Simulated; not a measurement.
# Yb2Bi4Mg4, PBE: a self-consistent calculation at fixed positions

Program: an electronic-structure code (development build), plane waves with its own PAW datasets. The cell matches entry 4326720 of the Crystallography Open Database, at 1.034 times its volume per atom.

## Input

Lengths are in Å, energies in eV and positions fractional. Keys for the starting density, mixing and convergence are left out.

```yaml
crystal:
  lattice:
    - [4.77857371, 0.0, 7.7306762]
    - [-2.38928685, 4.13836334, 0.0]
    - [4.77857371, 0.0, -7.7306762]
  atoms:
    - { symbol: Yb, position: [0.0, 0.0, 0.0] }
    - { symbol: Yb, position: [0.5, 0.0, 0.5] }
    - { symbol: Bi, position: [0.453945, 0.3333, 0.212755] }
    - { symbol: Bi, position: [0.953945, 0.3333, 0.712755] }
    - { symbol: Bi, position: [0.046055, 0.6667, 0.287245] }
    - { symbol: Bi, position: [0.546055, 0.6667, 0.787245] }
    - { symbol: Mg, position: [0.14875, 0.3333, 0.51795] }
    - { symbol: Mg, position: [0.64875, 0.3333, 0.01795] }
    - { symbol: Mg, position: [0.35125, 0.6667, 0.98205] }
    - { symbol: Mg, position: [0.85125, 0.6667, 0.48205] }
kpoints:
  mp_grid: { grid: [3, 4, 3], shift: [0.5, 0.0, 0.5] }
magnetization:
  spin_polarized: true
scf:
  occupations: { method: fermi_dirac }
hamiltonian:
  pseudopotentials: { kind: paw }
  xc: pbe
basis:
  ecutwfc: 420
```

## Result

- Free energy: -84876.4153 eV per cell, -8487.6415 eV per atom (its zero depends on the PAW datasets)
- Energy extrapolated to zero smearing: -84876.3434 eV per cell
- Valence electrons: 148
- k-points at the start of the run: 19
- Spin: collinear, with every site's spin moment under 0.01 μB

Electrons near each atom are the smooth valence density's integral over a sphere (radii in Å: Yb 1.40, Bi 1.40, Mg 1.40). The spheres may overlap, only waves up to 11 Å⁻¹ are summed, and the values aren't ionic charges.

| Atom | Electrons |
|---|---|
| Yb 1 | 21.97 |
| Yb 2 | 21.97 |
| Bi 3 | 13.03 |
| Bi 4 | 13.03 |
| Bi 5 | 13.03 |
| Bi 6 | 13.03 |
| Mg 7 | 8.84 |
| Mg 8 | 8.84 |
| Mg 9 | 8.84 |
| Mg 10 | 8.84 |

Long-wave Fourier components of the smooth valence density, as its integral over the cell times exp(-iG·r), in electrons:

| h k l | d, Å | Re | Im |
|---|---|---|---|
| 1 0 -1 | 7.731 | 22.3 | 0.00 |
| 1 0 1 | 4.138 | 1.24 | 0.00 |
| 1 -1 1 | 4.138 | 1.19 | 0.00 |
| 0 1 0 | 4.138 | 1.23 | 0.00 |
| 2 0 -2 | 3.865 | -4.90 | 0.00 |
| 2 0 0 | 3.648 | 59.4 | 0.00 |
| 0 0 2 | 3.648 | 31.9 | 0.00 |
| 2 -1 0 | 3.648 | 31.9 | 0.00 |
| 0 1 -2 | 3.648 | 59.4 | 0.00 |
| 1 1 -1 | 3.648 | 31.9 | 0.00 |
| 1 -1 -1 | 3.648 | 59.4 | 0.00 |
| 3 0 -1 | 2.825 | 73.9 | 0.00 |
| 1 0 -3 | 2.825 | 20.9 | 0.00 |
| 1 1 -3 | 2.825 | 73.9 | 0.00 |

This state isn't known to be the ground state.
